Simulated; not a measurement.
# H2Ir2Ru, PBE: a self-consistent calculation at fixed positions

Program: an electronic-structure code (development build), plane waves with its own PAW datasets. The cell is a known structure type with other elements put in, at an estimated volume. It was generated, and needn't be a real material.

## Input

Lengths are in Å, energies in eV and positions fractional. Keys for the starting density, mixing and convergence are left out.

```yaml
crystal:
  lattice:
    - [0.0, 3.511116, 0.0]
    - [3.511116, 0.0, 0.0]
    - [1.755558, 1.755558, -4.216032]
  atoms:
    - { symbol: H, position: [0.375, 0.375, 0.25] }
    - { symbol: H, position: [0.625, 0.625, 0.75] }
    - { symbol: Ir, position: [0.75, 0.25, 0.5] }
    - { symbol: Ir, position: [0.25, 0.75, 0.5] }
    - { symbol: Ru, position: [0.0, 0.0, 0.0] }
kpoints:
  mp_grid: { grid: [6, 6, 4], shift: [0.0, 0.0, 0.0] }
magnetization:
  spin_polarized: false
scf:
  occupations: { method: fermi_dirac }
  lower_state_search: "off"
hamiltonian:
  pseudopotentials: { kind: paw }
  xc: pbe
basis:
  ecutwfc: 420
```

## Result

- Free energy: -29777.3756 eV per cell, -5955.4751 eV per atom (its zero depends on the PAW datasets)
- Energy extrapolated to zero smearing: -29777.3129 eV per cell
- Valence electrons: 52
- k-points at the start of the run: 47
- Spin: not polarised

Electrons near each atom are the smooth valence density's integral over a sphere (radii in Å: H 0.66, Ir 1.40, Ru 1.40). The spheres may overlap, only waves up to 11 Å⁻¹ are summed, and the values aren't ionic charges.

| Atom | Electrons |
|---|---|
| H 1 | 0.57 |
| H 2 | 0.57 |
| Ir 3 | 16.49 |
| Ir 4 | 16.49 |
| Ru 5 | 15.07 |

Long-wave Fourier components of the smooth valence density, as its integral over the cell times exp(-iG·r), in electrons:

| h k l | d, Å | Re | Im |
|---|---|---|---|
| 0 0 1 | 4.216 | -13.3 | 0.00 |
| 0 1 0 | 3.241 | 9.38 | 0.00 |
| 0 1 1 | 3.241 | 9.38 | 0.00 |
| 1 0 0 | 3.241 | 9.38 | 0.00 |
| 1 0 1 | 3.241 | 9.38 | 0.00 |
| 1 1 1 | 2.483 | -7.13 | 0.00 |
| 1 -1 0 | 2.483 | -7.12 | 0.00 |
| 0 1 2 | 2.194 | 7.26 | 0.00 |
| 0 1 -1 | 2.194 | 7.26 | 0.00 |
| 1 0 2 | 2.194 | 7.26 | 0.00 |
| 1 0 -1 | 2.194 | 7.26 | 0.00 |
| 1 1 0 | 2.139 | 19.1 | 0.00 |
| 1 1 2 | 2.139 | 19.1 | 0.00 |
| 1 -1 1 | 2.139 | 19.1 | 0.00 |

This state isn't known to be the ground state.
